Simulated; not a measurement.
# Ga4Ni2Tb2, PBE +U: a self-consistent calculation at fixed positions

Program: an electronic-structure code (development build), plane waves with its own PAW datasets. The cell is a known structure type with other elements put in, at an estimated volume. It was generated, and needn't be a real material.

## Input

Lengths are in Å, energies in eV and positions fractional. Keys for the starting density, mixing and convergence are left out.

```yaml
crystal:
  lattice:
    - [4.16725573, 0.0, 0.0]
    - [2.08362737, -4.93009958, 0.0]
    - [0.0, 0.0, -6.67566101]
  atoms:
    - { symbol: Ga, position: [0.364, 0.272, 0.05] }
    - { symbol: Ga, position: [0.636, 0.728, 0.55] }
    - { symbol: Ga, position: [0.636, 0.728, 0.95] }
    - { symbol: Ga, position: [0.364, 0.272, 0.45] }
    - { symbol: Ni, position: [0.204, 0.592, 0.75] }
    - { symbol: Ni, position: [0.796, 0.408, 0.25] }
    - { symbol: Tb, position: [0.915, 0.17, 0.75] }
    - { symbol: Tb, position: [0.085, 0.83, 0.25] }
kpoints:
  mp_grid: { grid: [5, 4, 3], shift: [0.5, 0.0, 0.0] }
magnetization:
  spin_polarized: true
scf:
  occupations: { method: fermi_dirac }
hamiltonian:
  pseudopotentials: { kind: paw }
  xc: pbe
  hubbard:
    projectors: all-electron-ortho-atomic
    sites:
      - { species: Ni, l: d, u_eff: 3.52 }
      - { species: Tb, l: f, u_eff: 3.04 }
basis:
  ecutwfc: 420
```

## Result

- Free energy: -46700.0072 eV per cell, -5837.5009 eV per atom (its zero depends on the PAW datasets)
- Energy extrapolated to zero smearing: -46699.9509 eV per cell
- Valence electrons: 126
- k-points at the start of the run: 22
- Spin: collinear
- Total spin moment of the cell: about 12.4 μB

Electrons near each atom are the smooth valence density's integral over a sphere (radii in Å: Ga 1.40, Ni 1.38, Tb 1.40). The spheres may overlap, only waves up to 11 Å⁻¹ are summed, and the values aren't ionic charges. The spin moments are the program's own, from other spheres that don't overlap.

| Atom | Electrons | Spin moment, μB |
|---|---|---|
| Ga 1 | 12.24 | 0.00 |
| Ga 2 | 12.24 | 0.00 |
| Ga 3 | 12.24 | 0.00 |
| Ga 4 | 12.24 | 0.00 |
| Ni 5 | 17.88 | -0.04 |
| Ni 6 | 17.88 | -0.04 |
| Tb 7 | 16.76 | 6.05 |
| Tb 8 | 16.76 | 6.05 |

Long-wave Fourier components of the smooth valence density, as its integral over the cell times exp(-iG·r), in electrons:

| h k l | d, Å | Re | Im |
|---|---|---|---|
| 0 1 0 | 4.930 | -18.5 | 0.00 |
| 0 1 1 | 3.966 | -5.19 | 0.00 |
| 0 1 -1 | 3.966 | 5.19 | 0.00 |
| 1 0 0 | 3.838 | 5.05 | 0.00 |
| 1 1 0 | 3.838 | 5.05 | 0.00 |
| 0 0 2 | 3.338 | -22.5 | 0.00 |
| 1 0 1 | 3.328 | 6.03 | 0.00 |
| 1 0 -1 | 3.328 | -6.03 | 0.00 |
| 1 1 1 | 3.328 | -6.03 | 0.00 |
| 1 1 -1 | 3.328 | 6.03 | 0.00 |
| 0 1 2 | 2.764 | 7.83 | 0.00 |
| 0 1 -2 | 2.764 | 7.83 | 0.00 |
| 1 2 0 | 2.581 | 7.97 | 0.00 |
| 1 -1 0 | 2.581 | 7.98 | 0.00 |

This state isn't known to be the ground state. An open f shell has many self-consistent states, and a run often ends in a higher one.
